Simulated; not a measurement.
# Ti2Na2S4, r2SCAN: a self-consistent calculation at fixed positions

Program: an electronic-structure code (development build), plane waves with its own PAW datasets. The cell is strained, with displaced atoms. It was generated, and needn't be a real material.

## Input

Lengths are in Å, energies in eV and positions fractional. Keys for the starting density, mixing and convergence are left out.

```yaml
crystal:
  lattice:
    - [5.178209, 3.035711, -0.01999]
    - [-1.659949, 2.921186, -0.005313]
    - [-1.707521, 0.934128, 6.439932]
  atoms:
    - { symbol: Ti, position: [0.999426, 0.023337, 0.998169] }
    - { symbol: Ti, position: [0.50062, 0.49779, 0.003833] }
    - { symbol: Na, position: [0.253367, 0.239159, 0.516609] }
    - { symbol: Na, position: [0.745385, 0.752821, 0.495394] }
    - { symbol: S, position: [0.136372, 0.587782, 0.821817] }
    - { symbol: S, position: [0.636065, 0.085807, 0.817497] }
    - { symbol: S, position: [0.354034, 0.936419, 0.17073] }
    - { symbol: S, position: [0.871764, 0.422012, 0.179671] }
kpoints:
  mp_grid: { grid: [3, 6, 3], shift: [0.0, 0.0, 0.5] }
magnetization:
  spin_polarized: false
scf:
  occupations: { method: cold, width: 0.0242 }
  lower_state_search: "off"
hamiltonian:
  pseudopotentials: { kind: paw }
  xc: r2scan
basis:
  ecutwfc: 500
```

## Result

- Free energy: -11618.6930 eV per cell, -1452.3366 eV per atom (its zero depends on the PAW datasets)
- Energy extrapolated to zero smearing: -11618.6929 eV per cell
- Valence electrons: 66
- k-points at the start of the run: 28
- Spin: not polarised

Electrons near each atom are the smooth valence density's integral over a sphere (radii in Å: Ti 1.40, Na 1.40, S 1.32). The spheres may overlap, only waves up to 11 Å⁻¹ are summed, and the values aren't ionic charges.

| Atom | Electrons |
|---|---|
| Ti 1 | 11.83 |
| Ti 2 | 11.69 |
| Na 3 | 8.32 |
| Na 4 | 8.30 |
| S 5 | 5.76 |
| S 6 | 5.72 |
| S 7 | 5.79 |
| S 8 | 5.74 |

Long-wave Fourier components of the smooth valence density, as the integral over the cell of the density times exp(-iG·r), in electrons:

| h k l | d, Å | Re | Im |
|---|---|---|---|
| 0 0 1 | 6.439 | 13.6 | 0.64 |
| 1 0 0 | 5.925 | 0.01 | -0.28 |
| 1 0 -1 | 4.756 | -0.32 | -0.24 |
| 1 0 1 | 4.049 | 1.23 | -0.41 |
| 0 1 0 | 3.253 | 0.66 | -1.47 |
| 0 1 1 | 3.248 | 0.13 | -0.97 |
| 0 0 2 | 3.220 | 21.3 | -1.46 |
| 1 0 -2 | 3.040 | 1.47 | -0.50 |
| 2 0 0 | 2.962 | -0.23 | -0.15 |
| 1 1 0 | 2.917 | -1.12 | -1.23 |
| 1 -1 -1 | 2.882 | 0.12 | 0.80 |
| 2 0 -1 | 2.871 | 17.6 | 0.79 |
| 1 1 1 | 2.815 | 17.4 | -0.84 |
| 1 -1 0 | 2.790 | 17.8 | 0.17 |

This state isn't known to be the ground state.
